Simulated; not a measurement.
# Hg3Sr3O6, r2SCAN: a self-consistent calculation at fixed positions

Program: an electronic-structure code (development build), plane waves with its own PAW datasets. The cell is a known structure type with other elements put in, at an estimated volume, with no exact symmetry. It was generated, and needn't be a real material.

## Input

Lengths are in Å, energies in eV and positions fractional. Keys for the starting density, mixing and convergence are left out.

```yaml
crystal:
  lattice:
    - [3.85571758, -0.00054663, -0.00297149]
    - [-1.9283319, 3.32359032, -0.00809199]
    - [-0.01472156, -0.05479005, 19.06333831]
  atoms:
    - { symbol: Hg, position: [0.374533, 0.994602, 0.66443] }
    - { symbol: Hg, position: [0.002135, 0.375279, 0.335066] }
    - { symbol: Hg, position: [0.636867, 0.639654, 0.997289] }
    - { symbol: Sr, position: [0.370942, 0.995059, 0.164853] }
    - { symbol: Sr, position: [0.986921, 0.361332, 0.835178] }
    - { symbol: Sr, position: [0.630609, 0.628645, 0.499616] }
    - { symbol: O, position: [0.629255, 0.641852, 0.10464] }
    - { symbol: O, position: [0.378333, 0.01955, 0.767804] }
    - { symbol: O, position: [0.990908, 0.374773, 0.436686] }
    - { symbol: O, position: [0.6459, 0.648349, 0.895364] }
    - { symbol: O, position: [0.008424, 0.369703, 0.230106] }
    - { symbol: O, position: [0.38111, 0.007092, 0.566084] }
kpoints:
  mp_grid: { grid: [5, 5, 1], shift: [0.0, 0.0, 0.0] }
magnetization:
  spin_polarized: false
scf:
  occupations: { method: methfessel_paxton, width: 0.011 }
  lower_state_search: "off"
hamiltonian:
  pseudopotentials: { kind: paw }
  xc: r2scan
basis:
  ecutwfc: 500
```

## Result

- Free energy: -55566.2976 eV per cell, -4630.5248 eV per atom (its zero depends on the PAW datasets)
- Energy extrapolated to zero smearing: -55566.2976 eV per cell
- Valence electrons: 126
- k-points at the start of the run: 13
- Spin: not polarised

Electrons near each atom are the smooth valence density's integral over a sphere (radii in Å: Hg 1.40, Sr 1.40, O 0.95). The spheres may overlap, only waves up to 11 Å⁻¹ are summed, and the values aren't ionic charges.

| Atom | Electrons |
|---|---|
| Hg 1 | 18.98 |
| Hg 2 | 18.84 |
| Hg 3 | 18.79 |
| Sr 4 | 8.13 |
| Sr 5 | 8.11 |
| Sr 6 | 8.11 |
| O 7 | 5.64 |
| O 8 | 5.67 |
| O 9 | 5.70 |
| O 10 | 5.69 |
| O 11 | 5.65 |
| O 12 | 5.74 |

Long-wave Fourier components of the smooth valence density, as the integral over the cell of the density times exp(-iG·r), in electrons:

| h k l | d, Å | Re | Im |
|---|---|---|---|
| 0 0 1 | 19.063 | -0.34 | 0.38 |
| 0 0 2 | 9.531 | 0.73 | 0.30 |
| 0 0 3 | 6.354 | 16.2 | 1.01 |
| 0 0 4 | 4.766 | -2.34 | 1.33 |
| 0 0 5 | 3.813 | 1.09 | 1.05 |
| 1 -1 0 | 3.336 | -11.5 | 0.81 |
| 1 0 0 | 3.335 | -10.4 | 1.67 |
| 0 1 0 | 3.323 | -9.44 | 1.13 |
| 1 0 -1 | 3.287 | -20.8 | 41.1 |
| 1 -1 1 | 3.287 | 47.4 | 0.71 |
| 1 -1 -1 | 3.285 | 7.54 | 0.70 |
| 1 0 1 | 3.283 | -3.78 | -5.80 |
| 0 1 -1 | 3.277 | -2.52 | -5.50 |
| 0 1 1 | 3.271 | -21.1 | 41.3 |

This state isn't known to be the ground state.
